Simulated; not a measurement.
# In2Sb4S8Br2, r2SCAN: a self-consistent calculation at fixed positions

Program: an electronic-structure code (development build), plane waves with its own PAW datasets. The cell is a slab in vacuum. It was generated, and needn't be a real material.

## Input

Lengths are in Å, energies in eV and positions fractional. Keys for the starting density, mixing and convergence are left out.

```yaml
crystal:
  lattice:
    - [3.853971, 0.0, 0.0]
    - [-2.036215, 10.127823, 0.0]
    - [0.0, 0.0, 26.17371999]
  atoms:
    - { symbol: In, position: [0.487812, 0.817273, 0.5830707] }
    - { symbol: In, position: [0.945388, 0.524203, 0.62973082] }
    - { symbol: Sb, position: [0.140721, 0.104288, 0.50391831] }
    - { symbol: Sb, position: [0.986778, 0.685273, 0.32475323] }
    - { symbol: Sb, position: [0.787193, 0.237583, 0.36482813] }
    - { symbol: Sb, position: [0.333831, 0.519629, 0.44254366] }
    - { symbol: S, position: [0.458549, 0.647132, 0.67524677] }
    - { symbol: S, position: [0.938327, 0.652127, 0.53653718] }
    - { symbol: S, position: [0.279624, 0.451438, 0.35417503] }
    - { symbol: S, position: [0.872264, 0.314856, 0.46683244] }
    - { symbol: S, position: [0.175531, 0.050113, 0.39113754] }
    - { symbol: S, position: [0.956993, 0.702125, 0.41911442] }
    - { symbol: S, position: [0.572878, 0.921537, 0.48306365] }
    - { symbol: S, position: [0.570952, 0.816382, 0.32519186] }
    - { symbol: Br, position: [0.140856, 0.000414, 0.61859958] }
    - { symbol: Br, position: [0.33126, 0.345635, 0.6025522] }
kpoints:
  mp_grid: { grid: [5, 2, 1], shift: [0.5, 0.5, 0.0] }
magnetization:
  spin_polarized: false
scf:
  occupations: { method: fermi_dirac }
  lower_state_search: "off"
hamiltonian:
  pseudopotentials: { kind: paw }
  xc: r2scan
efield:
  axis: 3
  dipole_correction: true
  amplitude: -0.188
basis:
  ecutwfc: 500
```

## Result

- Free energy: -50056.4844 eV per cell, -3128.5303 eV per atom (its zero depends on the PAW datasets)
- Energy extrapolated to zero smearing: -50056.4695 eV per cell
- Valence electrons: 148
- k-points at the start of the run: 5
- Spin: not polarised

Electrons near each atom are the smooth valence density's integral over a sphere (radii in Å: In 1.40, Sb 1.40, S 1.32, Br 1.40). The spheres may overlap, only waves up to 11 Å⁻¹ are summed, and the values aren't ionic charges.

| Atom | Electrons |
|---|---|
| In 1 | 11.16 |
| In 2 | 11.31 |
| Sb 3 | 12.76 |
| Sb 4 | 13.18 |
| Sb 5 | 12.78 |
| Sb 6 | 12.96 |
| S 7 | 5.21 |
| S 8 | 5.15 |
| S 9 | 5.36 |
| S 10 | 5.25 |
| S 11 | 5.08 |
| S 12 | 5.27 |
| S 13 | 5.12 |
| S 14 | 5.48 |
| Br 15 | 6.06 |
| Br 16 | 6.09 |

Long-wave Fourier components of the smooth valence density, as its integral over the cell times exp(-iG·r), in electrons:

| h k l | d, Å | Re | Im |
|---|---|---|---|
| 0 0 1 | 26.174 | -112 | -16.4 |
| 0 0 2 | 13.087 | 34.8 | 15.6 |
| 0 1 0 | 10.128 | -14.8 | 13.4 |
| 0 1 1 | 9.445 | 4.32 | -3.90 |
| 0 1 -1 | 9.445 | 10.2 | -6.05 |
| 0 0 3 | 8.725 | 24.3 | -0.21 |
| 0 1 2 | 8.009 | 17.9 | -13.0 |
| 0 1 -2 | 8.009 | -1.39 | -6.10 |
| 0 1 3 | 6.610 | -33.9 | 19.7 |
| 0 1 -3 | 6.610 | -2.23 | 4.84 |
| 0 0 4 | 6.543 | -32.6 | -10.7 |
| 0 1 4 | 5.496 | 28.8 | -13.8 |
| 0 1 -4 | 5.496 | 2.72 | 10.2 |
| 0 0 5 | 5.235 | 6.49 | 3.94 |

This state isn't known to be the ground state.
